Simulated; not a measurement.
# Tb6HNb, PBE: a self-consistent calculation at fixed positions

Program: an electronic-structure code (development build), plane waves with its own PAW datasets. The cell is a known structure type with other elements put in, then strained and with its atoms displaced. It was generated, and needn't be a real material.

## Input

Lengths are in Å, energies in eV and positions fractional. Keys for the starting density, mixing and convergence are left out.

```yaml
crystal:
  lattice:
    - [7.045166, -0.09309, 0.011028]
    - [-3.603201, 5.73679, -0.03027]
    - [-3.539911, 1.918555, 5.986293]
  atoms:
    - { symbol: Tb, position: [0.354085, 0.245874, 0.280603] }
    - { symbol: Tb, position: [0.733946, 0.826274, 0.261689] }
    - { symbol: Tb, position: [0.157184, 0.666409, 0.232364] }
    - { symbol: Tb, position: [0.655706, 0.75223, 0.751109] }
    - { symbol: Tb, position: [0.265414, 0.183221, 0.736265] }
    - { symbol: Tb, position: [0.84416, 0.351695, 0.744223] }
    - { symbol: H, position: [0.016272, 0.004738, 0.002305] }
    - { symbol: Nb, position: [0.493751, 0.50363, 0.480605] }
kpoints:
  mp_grid: { grid: [3, 4, 3], shift: [0.5, 0.5, 0.5] }
magnetization:
  spin_polarized: false
scf:
  occupations: { method: fermi_dirac }
  lower_state_search: "off"
hamiltonian:
  pseudopotentials: { kind: paw }
  xc: pbe
basis:
  ecutwfc: 420
```

## Result

- Free energy: -64196.2766 eV per cell, -8024.5346 eV per atom (its zero depends on the PAW datasets)
- Energy extrapolated to zero smearing: -64193.9430 eV per cell
- Valence electrons: 128
- k-points at the start of the run: 18
- Spin: not polarised

Electrons near each atom are the smooth valence density's integral over a sphere (radii in Å: Tb 1.40, H 0.66, Nb 1.40). The spheres may overlap, only waves up to 11 Å⁻¹ are summed, and the values aren't ionic charges.

| Atom | Electrons |
|---|---|
| Tb 1 | 17.22 |
| Tb 2 | 17.17 |
| Tb 3 | 16.97 |
| Tb 4 | 16.98 |
| Tb 5 | 17.08 |
| Tb 6 | 16.95 |
| H 7 | 0.61 |
| Nb 8 | 12.64 |

Long-wave Fourier components of the smooth valence density, as its integral over the cell times exp(-iG·r), in electrons:

| h k l | d, Å | Re | Im |
|---|---|---|---|
| 0 0 1 | 6.000 | -14.6 | -1.03 |
| 1 -1 -1 | 5.734 | -13.2 | 1.23 |
| 1 0 0 | 5.617 | -14.1 | -0.03 |
| 0 1 0 | 5.437 | -12.9 | 0.79 |
| 1 -1 0 | 5.045 | 31.5 | -1.15 |
| 1 0 -1 | 4.948 | 33.4 | -1.03 |
| 0 1 1 | 4.790 | 31.6 | 3.64 |
| 1 -1 -2 | 3.601 | -8.09 | -8.28 |
| 1 0 1 | 3.578 | -5.52 | 2.60 |
| 0 1 -1 | 3.544 | -11.6 | 5.29 |
| 2 -1 -1 | 3.522 | -22.3 | -0.02 |
| 1 -2 -1 | 3.378 | -21.2 | -1.67 |
| 1 1 0 | 3.302 | -25.6 | 0.63 |
| 1 -1 1 | 3.105 | -12.4 | 1.07 |

This state isn't known to be the ground state.
